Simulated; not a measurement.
# BaF6Cr, PBE: a self-consistent calculation at fixed positions

Program: an electronic-structure code (development build), plane waves with its own PAW datasets. The cell is disordered. It was generated, and needn't be a real material.

## Input

Lengths are in Å, energies in eV and positions fractional. Keys for the starting density, mixing and convergence are left out.

```yaml
crystal:
  lattice:
    - [4.660871, 0.426949, -1.02792]
    - [-0.475137, 5.675132, 0.578521]
    - [-0.821128, -0.23191, 4.794312]
  atoms:
    - { symbol: Ba, position: [0.643663, 0.631211, 0.617374] }
    - { symbol: F, position: [0.586188, 0.127337, 0.68334] }
    - { symbol: F, position: [0.332803, 0.026809, 0.1754] }
    - { symbol: F, position: [0.195713, 0.399571, 0.043612] }
    - { symbol: F, position: [0.728558, 0.989157, 0.056898] }
    - { symbol: F, position: [0.023753, 0.462671, 0.306311] }
    - { symbol: F, position: [0.018542, 0.781003, 0.282352] }
    - { symbol: Cr, position: [0.077752, 0.133845, 0.654788] }
kpoints:
  mp_grid: { grid: [4, 3, 4], shift: [0.5, 0.0, 0.0] }
magnetization:
  spin_polarized: false
scf:
  occupations: { method: gaussian, width: 0.1378 }
  lower_state_search: "off"
hamiltonian:
  pseudopotentials: { kind: paw }
  xc: pbe
basis:
  ecutwfc: 420
```

## Result

- Free energy: -14168.7447 eV per cell, -1771.0931 eV per atom (its zero depends on the PAW datasets)
- Energy extrapolated to zero smearing: -14168.6561 eV per cell
- Valence electrons: 66
- k-points at the start of the run: 24
- Spin: not polarised

Electrons near each atom are the smooth valence density's integral over a sphere (radii in Å: Ba 1.40, F 0.96, Cr 1.40). The spheres may overlap, only waves up to 11 Å⁻¹ are summed, and the values aren't ionic charges.

| Atom | Electrons |
|---|---|
| Ba 1 | 7.27 |
| F 2 | 6.61 |
| F 3 | 6.58 |
| F 4 | 6.60 |
| F 5 | 6.55 |
| F 6 | 6.60 |
| F 7 | 6.57 |
| Cr 8 | 12.44 |

Long-wave Fourier components of the smooth valence density, as its integral over the cell times exp(-iG·r), in electrons:

| h k l | d, Å | Re | Im |
|---|---|---|---|
| 0 1 0 | 5.711 | 10.5 | -8.32 |
| 0 0 1 | 4.496 | -1.66 | -2.87 |
| 1 0 0 | 4.433 | 11.4 | -4.45 |
| 1 0 -1 | 4.007 | 2.95 | 4.80 |
| 0 1 1 | 3.651 | 12.8 | 4.83 |
| 1 1 0 | 3.522 | -13.5 | 1.04 |
| 1 -1 0 | 3.482 | 2.34 | 3.92 |
| 0 1 -1 | 3.425 | -8.46 | -5.94 |
| 1 -1 -1 | 3.357 | 2.39 | -3.83 |
| 1 1 -1 | 3.209 | -14.7 | 2.42 |
| 0 2 0 | 2.856 | 10.2 | -8.76 |
| 1 0 1 | 2.688 | -9.46 | -8.30 |
| 0 2 1 | 2.486 | 24.5 | 4.62 |
| 1 1 1 | 2.477 | 1.74 | 16.2 |

This state isn't known to be the ground state.
